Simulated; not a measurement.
# Pb2Cu2Sb4Si, a composed functional: a self-consistent calculation at fixed positions

Program: an electronic-structure code (development build), plane waves with its own PAW datasets. The cell is a crystal's, with a point defect. It was generated, and needn't be a real material.

## Input

Lengths are in Å, energies in eV and positions fractional. Keys for the starting density, mixing and convergence are left out.

```yaml
crystal:
  lattice:
    - [4.427753, -0.018682, -0.002369]
    - [-0.018682, 4.497715, 0.011515]
    - [-0.005503, 0.02675, 10.34751]
  atoms:
    - { symbol: Pb, position: [0.21669, 0.265438, 0.745474] }
    - { symbol: Pb, position: [0.75989, 0.748453, 0.265143] }
    - { symbol: Cu, position: [0.764422, 0.234089, 0.998428] }
    - { symbol: Cu, position: [0.250451, 0.768272, 0.992005] }
    - { symbol: Sb, position: [0.749041, 0.265804, 0.501593] }
    - { symbol: Sb, position: [0.2894, 0.752201, 0.502183] }
    - { symbol: Sb, position: [0.240306, 0.238386, 0.155157] }
    - { symbol: Sb, position: [0.760022, 0.748772, 0.842169] }
    - { symbol: Si, position: [0.253368, 0.305755, 0.430488] }
kpoints:
  mp_grid: { grid: [4, 4, 2], shift: [0.5, 0.0, 0.0] }
magnetization:
  spin_polarized: false
scf:
  occupations: { method: fermi_dirac }
  lower_state_search: "off"
hamiltonian:
  pseudopotentials: { kind: paw }
  xc: { exchange: r2scan, correlation: pbe }
basis:
  ecutwfc: 500
```

## Result

- Free energy: -63727.9136 eV per cell, -7080.8793 eV per atom (its zero depends on the PAW datasets)
- Energy extrapolated to zero smearing: -63727.8675 eV per cell
- Valence electrons: 130
- k-points at the start of the run: 16
- Spin: not polarised

Electrons near each atom are the smooth valence density's integral over a sphere (radii in Å: Pb 1.40, Cu 1.40, Sb 1.40, Si 1.40). The spheres may overlap, only waves up to 11 Å⁻¹ are summed, and the values aren't ionic charges.

| Atom | Electrons |
|---|---|
| Pb 1 | 11.87 |
| Pb 2 | 11.89 |
| Cu 3 | 18.33 |
| Cu 4 | 18.33 |
| Sb 5 | 13.44 |
| Sb 6 | 13.51 |
| Sb 7 | 13.13 |
| Sb 8 | 13.14 |
| Si 9 | 4.22 |

Long-wave Fourier components of the smooth valence density, as its integral over the cell times exp(-iG·r), in electrons:

| h k l | d, Å | Re | Im |
|---|---|---|---|
| 0 0 1 | 10.347 | 19.5 | 0.14 |
| 0 0 2 | 5.174 | 29.3 | 4.76 |
| 0 1 0 | 4.498 | 1.48 | -1.97 |
| 1 0 0 | 4.428 | 2.67 | -1.74 |
| 0 1 1 | 4.133 | 4.87 | -0.29 |
| 0 1 -1 | 4.117 | 6.19 | 2.04 |
| 1 0 -1 | 4.072 | 4.39 | -0.72 |
| 1 0 1 | 4.069 | 5.37 | 2.13 |
| 0 0 3 | 3.449 | -5.69 | 1.21 |
| 0 1 2 | 3.403 | -17.4 | -2.07 |
| 0 1 -2 | 3.386 | 22.9 | -0.29 |
| 1 0 -2 | 3.366 | 13.8 | -1.08 |
| 1 0 2 | 3.362 | -21.4 | -0.94 |
| 1 -1 0 | 3.168 | -12.7 | 3.81 |

This state isn't known to be the ground state.
